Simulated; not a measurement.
# Mo4S8Ga, r2SCAN: a self-consistent calculation at fixed positions

Program: an electronic-structure code (development build), plane waves with its own PAW datasets. The cell matches entry 1008242 of the Crystallography Open Database, at 0.998 times its volume per atom.

## Input

Lengths are in Å, energies in eV and positions fractional. Keys for the starting density, mixing and convergence are left out.

```yaml
crystal:
  lattice:
    - [0.0, 4.867203, 4.867203]
    - [4.867203, 0.0, 4.867203]
    - [4.867203, 4.867203, 0.0]
  atoms:
    - { symbol: Mo, position: [0.3974, 0.3974, 0.3974] }
    - { symbol: Mo, position: [0.8078, 0.3974, 0.3974] }
    - { symbol: Mo, position: [0.3974, 0.3974, 0.8078] }
    - { symbol: Mo, position: [0.3974, 0.8078, 0.3974] }
    - { symbol: S, position: [0.6343, 0.6343, 0.6343] }
    - { symbol: S, position: [0.0971, 0.6343, 0.6343] }
    - { symbol: S, position: [0.6343, 0.6343, 0.0971] }
    - { symbol: S, position: [0.6343, 0.0971, 0.6343] }
    - { symbol: S, position: [0.135, 0.135, 0.135] }
    - { symbol: S, position: [0.595, 0.135, 0.135] }
    - { symbol: S, position: [0.135, 0.135, 0.595] }
    - { symbol: S, position: [0.135, 0.595, 0.135] }
    - { symbol: Ga, position: [0.0, 0.0, 0.0] }
kpoints:
  mp_grid: { grid: [3, 3, 3], shift: [0.0, 0.0, 0.0] }
magnetization:
  spin_polarized: false
scf:
  occupations: { method: gaussian, width: 0.0461 }
  lower_state_search: "off"
hamiltonian:
  pseudopotentials: { kind: paw }
  xc: r2scan
total_charge: -2
basis:
  ecutwfc: 500
```

## Result

- Free energy: -30895.9078 eV per cell, -2376.6083 eV per atom (its zero depends on the PAW datasets)
- Energy extrapolated to zero smearing: -30895.9066 eV per cell
- Valence electrons: 119
- k-points at the start of the run: 4
- Spin: not polarised

Electrons near each atom are the smooth valence density's integral over a sphere (radii in Å: Mo 1.40, S 1.32, Ga 1.40). The spheres may overlap, only waves up to 11 Å⁻¹ are summed, and the values aren't ionic charges.

| Atom | Electrons |
|---|---|
| Mo 1 | 13.04 |
| Mo 2 | 13.04 |
| Mo 3 | 13.04 |
| Mo 4 | 13.04 |
| S 5 | 5.69 |
| S 6 | 5.69 |
| S 7 | 5.69 |
| S 8 | 5.69 |
| S 9 | 5.56 |
| S 10 | 5.56 |
| S 11 | 5.56 |
| S 12 | 5.56 |
| Ga 13 | 12.46 |

Long-wave Fourier components of the smooth valence density, as its integral over the cell times exp(-iG·r), in electrons:

| h k l | d, Å | Re | Im |
|---|---|---|---|
| 0 0 1 | 5.620 | -12.4 | -10.1 |
| 0 1 0 | 5.620 | -12.4 | -10.1 |
| 1 0 0 | 5.620 | -12.4 | -10.1 |
| 1 1 1 | 5.620 | -12.4 | 10.1 |
| 0 1 1 | 4.867 | 19.0 | 0.00 |
| 1 0 1 | 4.867 | 19.0 | 0.00 |
| 1 1 0 | 4.867 | 19.0 | 0.00 |
| 0 1 -1 | 3.442 | 12.8 | 0.00 |
| 1 0 -1 | 3.442 | 12.8 | 0.00 |
| 1 1 2 | 3.442 | 12.8 | 0.00 |
| 1 2 1 | 3.442 | 12.8 | 0.00 |
| 1 -1 0 | 3.442 | 12.8 | 0.00 |
| 2 1 1 | 3.442 | 12.8 | 0.00 |
| 0 1 2 | 2.935 | 15.7 | -10.2 |

This state isn't known to be the ground state.
